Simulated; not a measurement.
# O2Cr6, r2SCAN: a self-consistent calculation at fixed positions

Program: an electronic-structure code (development build), plane waves with its own PAW datasets. The cell matches entry 1528029 of the Crystallography Open Database, at 1.018 times its volume per atom.

## Input

Lengths are in Å, energies in eV and positions fractional. Keys for the starting density, mixing and convergence are left out.

```yaml
crystal:
  lattice:
    - [4.57033, 0.0, 0.0]
    - [0.0, 4.57033, 0.0]
    - [0.0, 0.0, 4.57033]
  atoms:
    - { symbol: O, position: [0.0, 0.0, 0.0] }
    - { symbol: O, position: [0.5, 0.5, 0.5] }
    - { symbol: Cr, position: [0.25, 0.0, 0.5] }
    - { symbol: Cr, position: [0.5, 0.75, 0.0] }
    - { symbol: Cr, position: [0.75, 0.0, 0.5] }
    - { symbol: Cr, position: [0.5, 0.25, 0.0] }
    - { symbol: Cr, position: [0.0, 0.5, 0.75] }
    - { symbol: Cr, position: [0.0, 0.5, 0.25] }
kpoints:
  mp_grid: { grid: [4, 4, 4], shift: [0.0, 0.0, 0.0] }
magnetization:
  spin_polarized: false
scf:
  occupations: { method: fermi_dirac }
  lower_state_search: "off"
hamiltonian:
  pseudopotentials: { kind: paw }
  xc: r2scan
basis:
  ecutwfc: 500
```

## Result

- Free energy: -21421.4547 eV per cell, -2677.6818 eV per atom (its zero depends on the PAW datasets)
- Energy extrapolated to zero smearing: -21421.2512 eV per cell
- Valence electrons: 96
- k-points at the start of the run: 10
- Spin: not polarised

Electrons near each atom are the smooth valence density's integral over a sphere (radii in Å: O 0.95, Cr 1.40). The spheres may overlap, only waves up to 11 Å⁻¹ are summed, and the values aren't ionic charges.

| Atom | Electrons |
|---|---|
| O 1 | 5.44 |
| O 2 | 5.44 |
| Cr 3 | 13.54 |
| Cr 4 | 13.54 |
| Cr 5 | 13.54 |
| Cr 6 | 13.54 |
| Cr 7 | 13.54 |
| Cr 8 | 13.54 |

Long-wave Fourier components of the smooth valence density, as its integral over the cell times exp(-iG·r), in electrons:

| h k l | d, Å | Re | Im |
|---|---|---|---|
| 0 1 1 | 3.232 | -10.6 | 0.00 |
| 0 1 -1 | 3.232 | -10.6 | 0.00 |
| 1 0 1 | 3.232 | -10.6 | 0.00 |
| 1 0 -1 | 3.232 | -10.6 | 0.00 |
| 1 1 0 | 3.232 | -10.6 | 0.00 |
| 1 -1 0 | 3.232 | -10.6 | 0.00 |
| 0 0 2 | 2.285 | 22.3 | 0.00 |
| 0 2 0 | 2.285 | 22.3 | 0.00 |
| 2 0 0 | 2.285 | 22.3 | 0.00 |
| 0 1 2 | 2.044 | 26.8 | 0.00 |
| 0 1 -2 | 2.044 | 26.8 | 0.00 |
| 0 2 1 | 2.044 | -26.8 | 0.00 |
| 0 2 -1 | 2.044 | -26.8 | 0.00 |
| 1 0 2 | 2.044 | -26.8 | 0.00 |

This state isn't known to be the ground state.
